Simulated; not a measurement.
# CoV2Se4, PBE +U: a self-consistent calculation at fixed positions

Program: an electronic-structure code (development build), plane waves with its own PAW datasets. The cell is a known structure type with other elements put in, at an estimated volume. It was generated, and needn't be a real material.

## Input

Lengths are in Å, energies in eV and positions fractional. Keys for the starting density, mixing and convergence are left out.

```yaml
crystal:
  lattice:
    - [0.0, 3.413716, 0.0]
    - [6.425673, -1.706858, 0.0]
    - [2.75053, 0.0, -5.445121]
  atoms:
    - { symbol: Co, position: [0.0, 0.0, 0.0], spin: 3.0 }
    - { symbol: V, position: [0.7408, 0.4816, 0.3049], spin: 2.0 }
    - { symbol: V, position: [0.2592, 0.5184, 0.6951], spin: 2.0 }
    - { symbol: Se, position: [0.6375, 0.275, 0.027], spin: 0.0 }
    - { symbol: Se, position: [0.3625, 0.725, 0.973], spin: 0.0 }
    - { symbol: Se, position: [0.1108, 0.2216, 0.5512], spin: 0.0 }
    - { symbol: Se, position: [0.8892, 0.7784, 0.4488], spin: 0.0 }
kpoints:
  mp_grid: { grid: [6, 3, 4], shift: [0.0, 0.0, 0.0] }
magnetization:
  spin_polarized: true
scf:
  occupations: { method: tetrahedron }
hamiltonian:
  pseudopotentials: { kind: paw }
  xc: pbe
  hubbard:
    projectors: all-electron-ortho-atomic
    sites:
      - { species: Co, l: d, u_eff: 3.44 }
      - { species: V, l: d, u_eff: 1.42 }
      - { species: Se, l: p, u_eff: 0.0 }
    v: [{ species: [Co, Se], l: [d, p], v: 1.0, r_cut: 2.941 }]
basis:
  ecutwfc: 420
```

## Result

- Free energy: -32827.0827 eV per cell, -4689.5832 eV per atom (its zero depends on the PAW datasets)
- Valence electrons: 107
- k-points at the start of the run: 38
- Spin: collinear
- Total spin moment of the cell: about 5.0 μB

Electrons near each atom are the smooth valence density's integral over a sphere (radii in Å: Co 1.39, V 1.40, Se 1.40). The spheres may overlap, only waves up to 11 Å⁻¹ are summed, and the values aren't ionic charges. The spin moments are the program's own, from other spheres that don't overlap.

| Atom | Electrons | Spin moment, μB |
|---|---|---|
| Co 1 | 16.68 | 1.33 |
| V 2 | 12.47 | 1.76 |
| V 3 | 12.47 | 1.76 |
| Se 4 | 15.19 | -0.14 |
| Se 5 | 15.19 | -0.14 |
| Se 6 | 15.31 | -0.12 |
| Se 7 | 15.31 | -0.12 |

Long-wave Fourier components of the smooth valence density, as its integral over the cell times exp(-iG·r), in electrons:

| h k l | d, Å | Re | Im |
|---|---|---|---|
| 0 1 0 | 5.736 | -6.29 | 0.00 |
| 0 0 1 | 5.445 | 8.84 | 0.00 |
| 0 1 1 | 5.326 | 15.3 | 0.00 |
| 0 1 -1 | 3.279 | 10.3 | 0.00 |
| 1 0 0 | 3.272 | 14.8 | 0.00 |
| 1 -1 0 | 3.272 | 14.8 | 0.00 |
| 0 2 1 | 3.201 | 13.6 | 0.00 |
| 0 1 2 | 3.049 | 6.54 | 0.00 |
| 1 0 1 | 2.979 | 6.02 | 0.00 |
| 1 -1 -1 | 2.979 | 6.02 | 0.00 |
| 0 2 0 | 2.868 | -11.9 | 0.00 |
| 0 0 2 | 2.723 | 35.6 | 0.00 |
| 0 2 2 | 2.663 | -37.0 | 0.00 |
| 1 0 -1 | 2.658 | -36.1 | 0.00 |

This state isn't known to be the ground state.
